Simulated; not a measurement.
# Cu2F6K2, r2SCAN: a self-consistent calculation at fixed positions

Program: an electronic-structure code (development build), plane waves with its own PAW datasets. The cell is a known structure type with other elements put in, at an estimated volume. It was generated, and needn't be a real material.

## Input

Lengths are in Å, energies in eV and positions fractional. Keys for the starting density, mixing and convergence are left out.

```yaml
crystal:
  lattice:
    - [4.09024788, 0.0, 0.0]
    - [0.0, 4.09024788, 0.0]
    - [0.0, 0.0, 8.18049576]
  atoms:
    - { symbol: Cu, position: [0.0, 0.0, 0.0], spin: 1.0 }
    - { symbol: Cu, position: [0.0, 0.0, 0.5], spin: 1.0 }
    - { symbol: F, position: [0.5, 0.0, 0.0] }
    - { symbol: F, position: [0.5, 0.0, 0.5] }
    - { symbol: F, position: [0.0, 0.5, 0.0] }
    - { symbol: F, position: [0.0, 0.5, 0.5] }
    - { symbol: F, position: [0.0, 0.0, 0.25] }
    - { symbol: F, position: [0.0, 0.0, 0.75] }
    - { symbol: K, position: [0.5, 0.5, 0.25] }
    - { symbol: K, position: [0.5, 0.5, 0.75] }
kpoints:
  mp_grid: { grid: [5, 5, 3], shift: [0.5, 0.5, 0.5] }
magnetization:
  spin_polarized: true
scf:
  occupations: { method: fermi_dirac }
hamiltonian:
  pseudopotentials: { kind: paw }
  xc: r2scan
basis:
  ecutwfc: 500
```

## Result

- Free energy: -21212.1895 eV per cell, -2121.2189 eV per atom (its zero depends on the PAW datasets)
- Energy extrapolated to zero smearing: -21212.1627 eV per cell
- Valence electrons: 98
- k-points at the start of the run: 12
- Spin: collinear
- Total spin moment of the cell: about 2.0 μB

Electrons near each atom are the smooth valence density's integral over a sphere (radii in Å: Cu 1.40, F 0.96, K 1.40). The spheres may overlap, only waves up to 11 Å⁻¹ are summed, and the values aren't ionic charges. The spin moments are the program's own, from other spheres that don't overlap.

| Atom | Electrons | Spin moment, μB |
|---|---|---|
| Cu 1 | 18.53 | 0.77 |
| Cu 2 | 18.53 | 0.77 |
| F 3 | 6.72 | 0.08 |
| F 4 | 6.72 | 0.08 |
| F 5 | 6.72 | 0.08 |
| F 6 | 6.72 | 0.08 |
| F 7 | 6.72 | 0.08 |
| F 8 | 6.72 | 0.08 |
| K 9 | 7.80 | 0.00 |
| K 10 | 7.80 | 0.00 |

Long-wave Fourier components of the smooth valence density, as the integral over the cell of the density times exp(-iG·r), in electrons:

| h k l | d, Å | Re | Im |
|---|---|---|---|
| 0 0 2 | 4.090 | 31.8 | 0.00 |
| 0 1 0 | 4.090 | 31.8 | 0.00 |
| 1 0 0 | 4.090 | 31.8 | 0.00 |
| 0 1 2 | 2.892 | 27.2 | 0.00 |
| 0 1 -2 | 2.892 | 27.2 | 0.00 |
| 1 0 2 | 2.892 | 27.2 | 0.00 |
| 1 0 -2 | 2.892 | 27.2 | 0.00 |
| 1 1 0 | 2.892 | 27.2 | 0.00 |
| 1 -1 0 | 2.892 | 27.2 | 0.00 |
| 1 1 2 | 2.361 | -10.3 | 0.00 |
| 1 1 -2 | 2.361 | -10.3 | 0.00 |
| 1 -1 2 | 2.361 | -10.3 | 0.00 |
| 1 -1 -2 | 2.361 | -10.3 | 0.00 |
| 0 0 4 | 2.045 | 53.9 | 0.00 |

This state isn't known to be the ground state.
